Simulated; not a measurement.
# Fe4C4O12, PBE +U: a self-consistent calculation at fixed positions

Program: an electronic-structure code (development build), plane waves with its own PAW datasets. The cell matches entry 9015260 of the Crystallography Open Database, at 1.024 times its volume per atom.

## Input

Lengths are in Å, energies in eV and positions fractional. Keys for the starting density, mixing and convergence are left out.

```yaml
crystal:
  lattice:
    - [2.28128556, 1.31709848, 4.55887228]
    - [-4.56257111, 2.63419696, 9.11774455]
    - [0.0, -2.63419696, 4.55887228]
  atoms:
    - { symbol: Fe, position: [0.0, 0.0, 0.0] }
    - { symbol: Fe, position: [0.0, 0.5, 0.0] }
    - { symbol: Fe, position: [0.5, 0.25, 0.5] }
    - { symbol: Fe, position: [0.5, 0.75, 0.5] }
    - { symbol: C, position: [0.25, 0.125, 0.25] }
    - { symbol: C, position: [0.25, 0.625, 0.25] }
    - { symbol: C, position: [0.75, 0.375, 0.75] }
    - { symbol: C, position: [0.75, 0.875, 0.75] }
    - { symbol: O, position: [0.5288, 0.4856, 0.25] }
    - { symbol: O, position: [0.5288, 0.9856, 0.25] }
    - { symbol: O, position: [0.25, 0.2644, 0.9712] }
    - { symbol: O, position: [0.25, 0.7644, 0.9712] }
    - { symbol: O, position: [0.9712, 0.125, 0.5288] }
    - { symbol: O, position: [0.9712, 0.625, 0.5288] }
    - { symbol: O, position: [0.4712, 0.0144, 0.75] }
    - { symbol: O, position: [0.4712, 0.5144, 0.75] }
    - { symbol: O, position: [0.75, 0.2356, 0.0288] }
    - { symbol: O, position: [0.75, 0.7356, 0.0288] }
    - { symbol: O, position: [0.0288, 0.375, 0.4712] }
    - { symbol: O, position: [0.0288, 0.875, 0.4712] }
kpoints:
  mp_grid: { grid: [5, 3, 5], shift: [0.5, 0.5, 0.5] }
magnetization:
  spin_polarized: true
scf:
  occupations: { method: fermi_dirac, width: 0.0436 }
hamiltonian:
  pseudopotentials: { kind: paw }
  xc: pbe
  hubbard:
    projectors: all-electron-ortho-atomic
    sites: [{ species: Fe, l: d, u: 5.54, j: 0.96 }]
basis:
  ecutwfc: 420
```

## Result

- Free energy: -25722.9024 eV per cell, -1286.1451 eV per atom (its zero depends on the PAW datasets)
- Energy extrapolated to zero smearing: -25722.9024 eV per cell
- Valence electrons: 152
- k-points at the start of the run: 38 (the crystal's symmetry wasn't imposed)
- Spin: collinear
- Total spin moment of the cell: about 0.0 μB

Electrons near each atom are the smooth valence density's integral over a sphere (radii in Å: Fe 1.40, C 1.06, O 0.95). The spheres may overlap, only waves up to 11 Å⁻¹ are summed, and the values aren't ionic charges. The spin moments are the program's own, from other spheres that don't overlap.

| Atom | Electrons | Spin moment, μB |
|---|---|---|
| Fe 1 | 16.02 | 0.01 |
| Fe 2 | 16.02 | 0.01 |
| Fe 3 | 16.02 | -0.01 |
| Fe 4 | 16.02 | -0.01 |
| C 5 | 6.16 | 0.00 |
| C 6 | 6.16 | 0.00 |
| C 7 | 6.16 | 0.00 |
| C 8 | 6.16 | 0.00 |
| O 9 | 6.07 | 0.01 |
| O 10 | 6.07 | 0.01 |
| O 11 | 6.07 | -0.01 |
| O 12 | 6.07 | -0.01 |
| O 13 | 6.07 | 0.00 |
| O 14 | 6.07 | 0.00 |
| O 15 | 6.07 | 0.01 |
| O 16 | 6.07 | 0.01 |
| O 17 | 6.07 | -0.01 |
| O 18 | 6.07 | -0.01 |
| O 19 | 6.07 | 0.00 |
| O 20 | 6.07 | 0.00 |

Long-wave Fourier components of the smooth valence density, as its integral over the cell times exp(-iG·r), in electrons:

| h k l | d, Å | Re | Im |
|---|---|---|---|
| 1 0 0 | 3.796 | -0.03 | 0.00 |
| 0 0 1 | 3.796 | 0.03 | 0.00 |
| 1 0 1 | 3.421 | 27.0 | 0.00 |
| 0 2 1 | 3.421 | 27.1 | 0.00 |
| 1 2 0 | 3.421 | 27.1 | 0.00 |
| 2 2 1 | 2.586 | 58.5 | 0.00 |
| 1 4 1 | 2.586 | 58.6 | 0.00 |
| 1 2 2 | 2.586 | 58.5 | 0.00 |
| 1 -2 0 | 2.281 | 24.8 | 0.00 |
| 1 0 -1 | 2.281 | 25.0 | 0.00 |
| 0 2 -1 | 2.281 | 24.8 | 0.00 |
| 2 4 2 | 2.279 | -10.5 | 0.00 |
| 2 0 1 | 2.040 | -29.1 | 0.00 |
| 0 4 1 | 2.040 | 29.0 | 0.00 |

This state isn't known to be the ground state.
